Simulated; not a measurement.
# Ca2Ni2Ge2H2, r2SCAN: a self-consistent calculation at fixed positions

Program: an electronic-structure code (development build), plane waves with its own PAW datasets. The cell is strained, with displaced atoms. It was generated, and needn't be a real material.

## Input

Lengths are in Å, energies in eV and positions fractional. Keys for the starting density, mixing and convergence are left out.

```yaml
crystal:
  lattice:
    - [4.015256, 0.011272, -0.005919]
    - [0.011272, 4.024653, -0.00444]
    - [-0.01148, -0.008611, 7.792815]
  atoms:
    - { symbol: Ca, position: [0.246336, 0.256388, 0.147563] }
    - { symbol: Ca, position: [0.74893, 0.751618, 0.841277] }
    - { symbol: Ni, position: [0.753977, 0.250357, 0.501677] }
    - { symbol: Ni, position: [0.247177, 0.748001, 0.503251] }
    - { symbol: Ge, position: [0.25138, 0.252442, 0.660591] }
    - { symbol: Ge, position: [0.745398, 0.731117, 0.338446] }
    - { symbol: H, position: [0.754597, 0.243409, 0.000958] }
    - { symbol: H, position: [0.269233, 0.757923, 0.003463] }
kpoints:
  mp_grid: { grid: [5, 5, 3], shift: [0.0, 0.0, 0.0] }
magnetization:
  spin_polarized: false
scf:
  occupations: { method: fermi_dirac }
  lower_state_search: "off"
hamiltonian:
  pseudopotentials: { kind: paw }
  xc: r2scan
basis:
  ecutwfc: 500
```

## Result

- Free energy: -23976.0936 eV per cell, -2997.0117 eV per atom (its zero depends on the PAW datasets)
- Energy extrapolated to zero smearing: -23976.0368 eV per cell
- Valence electrons: 86
- k-points at the start of the run: 38
- Spin: not polarised

Electrons near each atom are the smooth valence density's integral over a sphere (radii in Å: Ca 1.40, Ni 1.38, Ge 1.40, H 0.66). The spheres may overlap, only waves up to 11 Å⁻¹ are summed, and the values aren't ionic charges.

| Atom | Electrons |
|---|---|
| Ca 1 | 8.40 |
| Ca 2 | 8.39 |
| Ni 3 | 17.75 |
| Ni 4 | 17.74 |
| Ge 5 | 13.18 |
| Ge 6 | 13.13 |
| H 7 | 0.67 |
| H 8 | 0.67 |

Long-wave Fourier components of the smooth valence density, as its integral over the cell times exp(-iG·r), in electrons:

| h k l | d, Å | Re | Im |
|---|---|---|---|
| 0 0 1 | 7.793 | -36.1 | 0.82 |
| 0 1 0 | 4.025 | -1.85 | -0.08 |
| 1 0 0 | 4.015 | 0.26 | 0.00 |
| 0 0 2 | 3.896 | 17.7 | -1.39 |
| 0 1 -1 | 3.579 | -6.41 | -1.46 |
| 1 0 -1 | 3.574 | -8.11 | -0.34 |
| 0 1 1 | 3.573 | 8.29 | 0.92 |
| 1 0 1 | 3.565 | 7.23 | -0.27 |
| 1 1 0 | 2.850 | -1.28 | -1.14 |
| 1 -1 0 | 2.835 | 1.29 | -0.01 |
| 0 1 -2 | 2.803 | 26.7 | -0.18 |
| 1 0 -2 | 2.800 | 27.4 | -0.45 |
| 0 1 2 | 2.796 | -25.7 | -1.37 |
| 1 0 2 | 2.792 | -26.1 | -1.11 |

This state isn't known to be the ground state.
